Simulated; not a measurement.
# Ga2CaO8Hf, r2SCAN: a self-consistent calculation at fixed positions

Program: an electronic-structure code (development build), plane waves with its own PAW datasets. The cell is a known structure type with other elements put in, then strained and with its atoms displaced. It was generated, and needn't be a real material.

## Input

Lengths are in Å, energies in eV and positions fractional. Keys for the starting density, mixing and convergence are left out.

```yaml
crystal:
  lattice:
    - [0.006273, 4.905945, -0.040863]
    - [4.904217, 0.006273, -0.097074]
    - [2.555287, 2.498221, -5.12909]
  atoms:
    - { symbol: Ga, position: [0.502545, 0.501554, 0.001717] }
    - { symbol: Ca, position: [0.999074, 0.998234, 0.002281] }
    - { symbol: O, position: [0.554654, 0.692819, 0.181574] }
    - { symbol: O, position: [0.304903, 0.744299, 0.819139] }
    - { symbol: O, position: [0.25829, 0.117212, 0.18039] }
    - { symbol: O, position: [0.879318, 0.436072, 0.824387] }
    - { symbol: O, position: [0.00528, 0.602938, 0.363535] }
    - { symbol: O, position: [0.382846, 0.363912, 0.643391] }
    - { symbol: O, position: [0.632535, 0.037742, 0.363039] }
    - { symbol: O, position: [0.964096, 0.992651, 0.640782] }
    - { symbol: Hf, position: [0.250853, 0.754033, 0.49931] }
    - { symbol: Ga, position: [0.748669, 0.248959, 0.496136] }
kpoints:
  mp_grid: { grid: [4, 4, 4], shift: [0.5, 0.0, 0.5] }
magnetization:
  spin_polarized: false
scf:
  occupations: { method: methfessel_paxton, width: 0.1734 }
  lower_state_search: "off"
hamiltonian:
  pseudopotentials: { kind: paw }
  xc: r2scan
basis:
  ecutwfc: 500
```

## Result

- Free energy: -29683.9158 eV per cell, -2473.6597 eV per atom (its zero depends on the PAW datasets)
- Energy extrapolated to zero smearing: -29683.9163 eV per cell
- Valence electrons: 110
- k-points at the start of the run: 32
- Spin: not polarised

Electrons near each atom are the smooth valence density's integral over a sphere (radii in Å: Ga 1.40, Ca 1.40, O 0.95, Hf 1.40). The spheres may overlap, only waves up to 11 Å⁻¹ are summed, and the values aren't ionic charges.

| Atom | Electrons |
|---|---|
| Ga 1 | 13.40 |
| Ca 2 | 9.00 |
| O 3 | 5.71 |
| O 4 | 5.69 |
| O 5 | 5.74 |
| O 6 | 5.72 |
| O 7 | 5.74 |
| O 8 | 5.73 |
| O 9 | 5.77 |
| O 10 | 5.73 |
| Hf 11 | 25.16 |
| Ga 12 | 13.55 |

Long-wave Fourier components of the smooth valence density, as its integral over the cell times exp(-iG·r), in electrons:

| h k l | d, Å | Re | Im |
|---|---|---|---|
| 0 0 1 | 5.057 | -18.8 | -0.44 |
| 0 1 1 | 4.481 | -4.34 | -13.2 |
| 1 0 1 | 4.443 | -3.17 | 14.0 |
| 1 0 0 | 4.385 | -3.59 | -13.7 |
| 0 1 0 | 4.344 | -2.82 | 13.4 |
| 1 1 1 | 3.471 | -13.2 | -1.24 |
| 1 -1 0 | 3.464 | -13.7 | -0.23 |
| 1 1 2 | 2.916 | 38.1 | 0.17 |
| 1 -1 -1 | 2.879 | 38.5 | 0.20 |
| 1 -1 1 | 2.836 | 37.4 | -0.02 |
| 0 1 2 | 2.830 | -7.14 | 0.79 |
| 1 1 0 | 2.810 | 37.4 | -1.15 |
| 1 0 2 | 2.800 | -8.53 | -0.07 |
| 1 0 -1 | 2.757 | -8.11 | 0.65 |

This state isn't known to be the ground state.
